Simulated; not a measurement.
# Pr2Te2, r2SCAN +U: a self-consistent calculation at fixed positions

Program: an electronic-structure code (development build), plane waves with its own PAW datasets. The cell matches entry 1538170 of the Crystallography Open Database, at 1.004 times its volume per atom.

## Input

Lengths are in Å, energies in eV and positions fractional. Keys for the starting density, mixing and convergence are left out.

```yaml
crystal:
  lattice:
    - [3.16315388, 3.16315388, 6.32630775]
    - [6.32630775, 3.16315388, 3.16315388]
    - [3.16315388, 6.32630775, 3.16315388]
  atoms:
    - { symbol: Pr, position: [0.0, 0.0, 0.0], spin: 2.0 }
    - { symbol: Pr, position: [0.5, 0.5, 0.5], spin: -2.0 }
    - { symbol: Te, position: [0.25, 0.25, 0.25] }
    - { symbol: Te, position: [0.75, 0.75, 0.75] }
kpoints:
  mp_grid: { grid: [5, 5, 5], shift: [0.0, 0.0, 0.0] }
magnetization:
  spin_polarized: true
scf:
  occupations: { method: fermi_dirac }
hamiltonian:
  pseudopotentials: { kind: paw }
  xc: r2scan
  hubbard:
    projectors: all-electron-ortho-atomic
    sites: [{ species: Pr, l: f, u_eff: 4.18 }]
basis:
  ecutwfc: 500
```

## Result

- Free energy: -27893.1919 eV per cell, -6973.2980 eV per atom (its zero depends on the PAW datasets)
- Energy extrapolated to zero smearing: -27893.1260 eV per cell
- Valence electrons: 58
- k-points at the start of the run: 63 (the crystal's symmetry wasn't imposed)
- Spin: collinear
- Total spin moment of the cell: about 0.0 μB

Electrons near each atom are the smooth valence density's integral over a sphere (radii in Å: Pr 1.40, Te 1.40). The spheres may overlap, only waves up to 11 Å⁻¹ are summed, and the values aren't ionic charges. The spin moments are the program's own, from other spheres that don't overlap.

| Atom | Electrons | Spin moment, μB |
|---|---|---|
| Pr 1 | 10.42 | 2.27 |
| Pr 2 | 10.42 | -2.27 |
| Te 3 | 14.33 | 0.00 |
| Te 4 | 14.33 | 0.00 |

Long-wave Fourier components of the smooth valence density, as its integral over the cell times exp(-iG·r), in electrons:

| h k l | d, Å | Re | Im |
|---|---|---|---|
| 2 2 2 | 3.652 | -7.78 | 0.00 |
| 1 0 1 | 3.652 | -7.81 | 0.00 |
| 0 1 1 | 3.652 | -7.79 | 0.00 |
| 1 1 0 | 3.652 | -7.79 | 0.00 |
| 1 2 1 | 3.163 | 31.7 | 0.00 |
| 1 1 2 | 3.163 | 31.7 | 0.00 |
| 2 1 1 | 3.163 | 31.7 | 0.00 |
| 2 3 3 | 2.237 | 20.4 | 0.00 |
| 3 2 3 | 2.237 | 20.4 | 0.00 |
| 3 3 2 | 2.237 | 20.4 | 0.00 |
| 0 1 -1 | 2.237 | 20.4 | 0.00 |
| 1 -1 0 | 2.237 | 20.4 | 0.00 |
| 1 0 -1 | 2.237 | 20.5 | 0.00 |
| 3 4 3 | 1.907 | -6.73 | 0.00 |

This state isn't known to be the ground state. An open f shell has many self-consistent states, and a run often ends in a higher one.
